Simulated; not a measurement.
# Cs2NaAlF6, PBE: a self-consistent calculation at fixed positions

Program: an electronic-structure code (development build), plane waves with its own PAW datasets. The cell is a known structure type with other elements put in, at an estimated volume. It was generated, and needn't be a real material.

## Input

Lengths are in Å, energies in eV and positions fractional. Keys for the starting density, mixing and convergence are left out.

```yaml
crystal:
  lattice:
    - [0.0, 4.165108, 4.165108]
    - [4.165108, 0.0, 4.165108]
    - [4.165108, 4.165108, 0.0]
  atoms:
    - { symbol: Cs, position: [0.25, 0.25, 0.25] }
    - { symbol: Cs, position: [0.75, 0.75, 0.75] }
    - { symbol: Na, position: [0.5, 0.5, 0.5] }
    - { symbol: Al, position: [0.0, 0.0, 0.0] }
    - { symbol: F, position: [0.7775, 0.2225, 0.2225] }
    - { symbol: F, position: [0.2225, 0.7775, 0.2225] }
    - { symbol: F, position: [0.2225, 0.7775, 0.7775] }
    - { symbol: F, position: [0.7775, 0.2225, 0.7775] }
    - { symbol: F, position: [0.2225, 0.2225, 0.7775] }
    - { symbol: F, position: [0.7775, 0.7775, 0.2225] }
kpoints:
  mp_grid: { grid: [4, 4, 4], shift: [0.0, 0.0, 0.0] }
magnetization:
  spin_polarized: false
scf:
  occupations: { method: fermi_dirac }
  lower_state_search: "off"
hamiltonian:
  pseudopotentials: { kind: paw }
  xc: pbe
basis:
  ecutwfc: 420
```

## Result

- Free energy: -18229.8037 eV per cell, -1822.9804 eV per atom (its zero depends on the PAW datasets)
- Energy extrapolated to zero smearing: -18229.8037 eV per cell
- Valence electrons: 72
- k-points at the start of the run: 8
- Spin: not polarised

Electrons near each atom are the smooth valence density's integral over a sphere (radii in Å: Cs 1.40, Na 1.40, Al 1.40, F 0.96). The spheres may overlap, only waves up to 11 Å⁻¹ are summed, and the values aren't ionic charges.

| Atom | Electrons |
|---|---|
| Cs 1 | 6.76 |
| Cs 2 | 6.76 |
| Na 3 | 8.39 |
| Al 4 | 4.06 |
| F 5 | 6.76 |
| F 6 | 6.76 |
| F 7 | 6.76 |
| F 8 | 6.76 |
| F 9 | 6.76 |
| F 10 | 6.76 |

Long-wave Fourier components of the smooth valence density, as its integral over the cell times exp(-iG·r), in electrons:

| h k l | d, Å | Re | Im |
|---|---|---|---|
| 0 0 1 | 4.809 | 0.33 | 0.00 |
| 0 1 0 | 4.809 | 0.33 | 0.00 |
| 1 0 0 | 4.809 | 0.33 | 0.00 |
| 1 1 1 | 4.809 | 0.33 | 0.00 |
| 0 1 1 | 4.165 | 11.8 | 0.00 |
| 1 0 1 | 4.165 | 11.8 | 0.00 |
| 1 1 0 | 4.165 | 11.8 | 0.00 |
| 0 1 -1 | 2.945 | 3.09 | 0.00 |
| 1 0 -1 | 2.945 | 3.09 | 0.00 |
| 1 1 2 | 2.945 | 3.09 | 0.00 |
| 1 2 1 | 2.945 | 3.09 | 0.00 |
| 1 -1 0 | 2.945 | 3.09 | 0.00 |
| 2 1 1 | 2.945 | 3.09 | 0.00 |
| 1 1 -1 | 2.512 | -7.53 | 0.00 |

This state isn't known to be the ground state.
